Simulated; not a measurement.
# Pd6Ta3, r2SCAN: a self-consistent calculation at fixed positions

Program: an electronic-structure code (development build), plane waves with its own PAW datasets. The cell is a slab in vacuum. It was generated, and needn't be a real material.

## Input

Lengths are in Å, energies in eV and positions fractional. Keys for the starting density, mixing and convergence are left out.

```yaml
crystal:
  lattice:
    - [7.378932, 0.0, 0.0]
    - [-0.505285, 2.821265, 0.0]
    - [0.0, 0.0, 14.24312]
  atoms:
    - { symbol: Pd, position: [0.53359, 0.749857, 0.070491] }
    - { symbol: Pd, position: [0.979263, 0.009946, 0.24991] }
    - { symbol: Pd, position: [0.438436, 0.130097, 0.38466] }
    - { symbol: Pd, position: [0.872663, 0.452278, 0.079187] }
    - { symbol: Pd, position: [0.365342, 0.577615, 0.226025] }
    - { symbol: Pd, position: [0.782993, 0.887165, 0.394196] }
    - { symbol: Ta, position: [0.227513, 0.067824, 0.07812] }
    - { symbol: Ta, position: [0.660501, 0.297759, 0.224204] }
    - { symbol: Ta, position: [0.133704, 0.614292, 0.373267] }
kpoints:
  mp_grid: { grid: [3, 6, 1], shift: [0.5, 0.5, 0.0] }
magnetization:
  spin_polarized: false
scf:
  occupations: { method: fermi_dirac }
  lower_state_search: "off"
hamiltonian:
  pseudopotentials: { kind: paw }
  xc: r2scan
basis:
  ecutwfc: 500
```

## Result

- Free energy: -71743.9378 eV per cell, -7971.5486 eV per atom (its zero depends on the PAW datasets)
- Energy extrapolated to zero smearing: -71743.8102 eV per cell
- Valence electrons: 147
- k-points at the start of the run: 9
- Spin: not polarised

Electrons near each atom are the smooth valence density's integral over a sphere (radii in Å: Pd 1.40, Ta 1.40). The spheres may overlap, only waves up to 11 Å⁻¹ are summed, and the values aren't ionic charges.

| Atom | Electrons |
|---|---|
| Pd 1 | 17.52 |
| Pd 2 | 17.69 |
| Pd 3 | 17.46 |
| Pd 4 | 17.31 |
| Pd 5 | 17.76 |
| Pd 6 | 17.33 |
| Ta 7 | 11.08 |
| Ta 8 | 11.34 |
| Ta 9 | 11.29 |

Long-wave Fourier components of the smooth valence density, as the integral over the cell of the density times exp(-iG·r), in electrons:

| h k l | d, Å | Re | Im |
|---|---|---|---|
| 0 0 1 | 14.243 | 11.3 | -101 |
| 1 0 0 | 7.263 | -8.08 | 5.10 |
| 0 0 2 | 7.122 | -11.7 | -0.85 |
| 1 0 1 | 6.471 | -1.03 | 4.89 |
| 1 0 -1 | 6.471 | -3.09 | -2.40 |
| 1 0 2 | 5.085 | -3.19 | 8.44 |
| 1 0 -2 | 5.085 | -5.84 | 4.83 |
| 0 0 3 | 4.748 | 16.3 | -34.6 |
| 1 0 3 | 3.974 | 11.1 | 7.68 |
| 1 0 -3 | 3.974 | -7.32 | -8.06 |
| 2 0 0 | 3.632 | 8.41 | 22.0 |
| 0 0 4 | 3.561 | -13.4 | -11.2 |
| 2 0 1 | 3.519 | 22.2 | -7.41 |
| 2 0 -1 | 3.519 | -9.89 | 7.29 |

This state isn't known to be the ground state.
